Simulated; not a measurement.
# O6Li2I2, r2SCANh: a self-consistent calculation at fixed positions

Program: an electronic-structure code (development build), plane waves with its own PAW datasets. The cell is strained, with displaced atoms. It was generated, and needn't be a real material.

## Input

Lengths are in Å, energies in eV and positions fractional. Keys for the starting density, mixing and convergence are left out.

```yaml
crystal:
  lattice:
    - [5.569805, 0.063407, -0.046178]
    - [-2.72999, 4.636635, 0.109746]
    - [-0.043582, 0.094436, 5.274702]
  atoms:
    - { symbol: O, position: [0.332509, 0.085292, 0.907354] }
    - { symbol: O, position: [0.270835, 0.338147, 0.408121] }
    - { symbol: O, position: [0.896375, 0.260353, 0.936909] }
    - { symbol: O, position: [0.642763, 0.892542, 0.423285] }
    - { symbol: O, position: [0.778042, 0.651165, 0.938036] }
    - { symbol: O, position: [0.098518, 0.734699, 0.425108] }
    - { symbol: Li, position: [0.009793, 0.012838, 0.68645] }
    - { symbol: Li, position: [0.049529, 0.012683, 0.146765] }
    - { symbol: I, position: [0.333802, 0.679125, 0.263768] }
    - { symbol: I, position: [0.67066, 0.36746, 0.706396] }
kpoints:
  mp_grid: { grid: [2, 2, 2], shift: [0, 0, 0] }
magnetization:
  spin_polarized: false
scf:
  occupations: { method: fermi_dirac }
hamiltonian:
  pseudopotentials: { kind: paw }
  xc: r2scanh
basis:
  ecutwfc: 500
```

## Result

The hybrid ran on the mesh above. Its free energy and density were then corrected to a 4×4×4 mesh, by adding the change that an r2SCAN run showed between the two meshes.

- Free energy: -18868.7489 eV per cell, -1886.8749 eV per atom (its zero depends on the PAW datasets)
- Valence electrons: 76
- k-points at the start of the run: 8
- Spin: not polarised

Electrons near each atom are the smooth valence density's integral over a sphere (radii in Å: O 0.95, Li 1.40, I 1.40). The spheres may overlap, only waves up to 11 Å⁻¹ are summed, and the values aren't ionic charges.

| Atom | Electrons |
|---|---|
| O 1 | 5.64 |
| O 2 | 5.79 |
| O 3 | 5.60 |
| O 4 | 5.83 |
| O 5 | 5.72 |
| O 6 | 5.88 |
| Li 7 | 3.10 |
| Li 8 | 3.25 |
| I 9 | 16.38 |
| I 10 | 15.26 |

Long-wave Fourier components of the smooth valence density, as the integral over the cell of the density times exp(-iG·r), in electrons:

| h k l | d, Å | Re | Im |
|---|---|---|---|
| 0 0 1 | 5.271 | -3.78 | -0.90 |
| 1 0 0 | 4.832 | -5.45 | -1.05 |
| 1 -1 0 | 4.732 | -5.38 | -3.64 |
| 0 1 0 | 4.665 | -7.66 | 2.07 |
| 1 -1 -1 | 3.581 | -21.9 | -7.06 |
| 1 0 1 | 3.569 | -17.8 | 6.03 |
| 0 1 1 | 3.559 | 23.6 | -6.30 |
| 1 0 -1 | 3.555 | 26.4 | 3.42 |
| 1 -1 1 | 3.465 | 23.9 | -2.73 |
| 0 1 -1 | 3.432 | -17.9 | -3.99 |
| 2 -1 0 | 2.784 | 10.9 | -1.34 |
| 1 1 0 | 2.743 | 10.9 | -3.98 |
| 1 -2 0 | 2.688 | 12.0 | 6.46 |
| 0 0 2 | 2.636 | -4.03 | 14.0 |

This state isn't known to be the ground state.
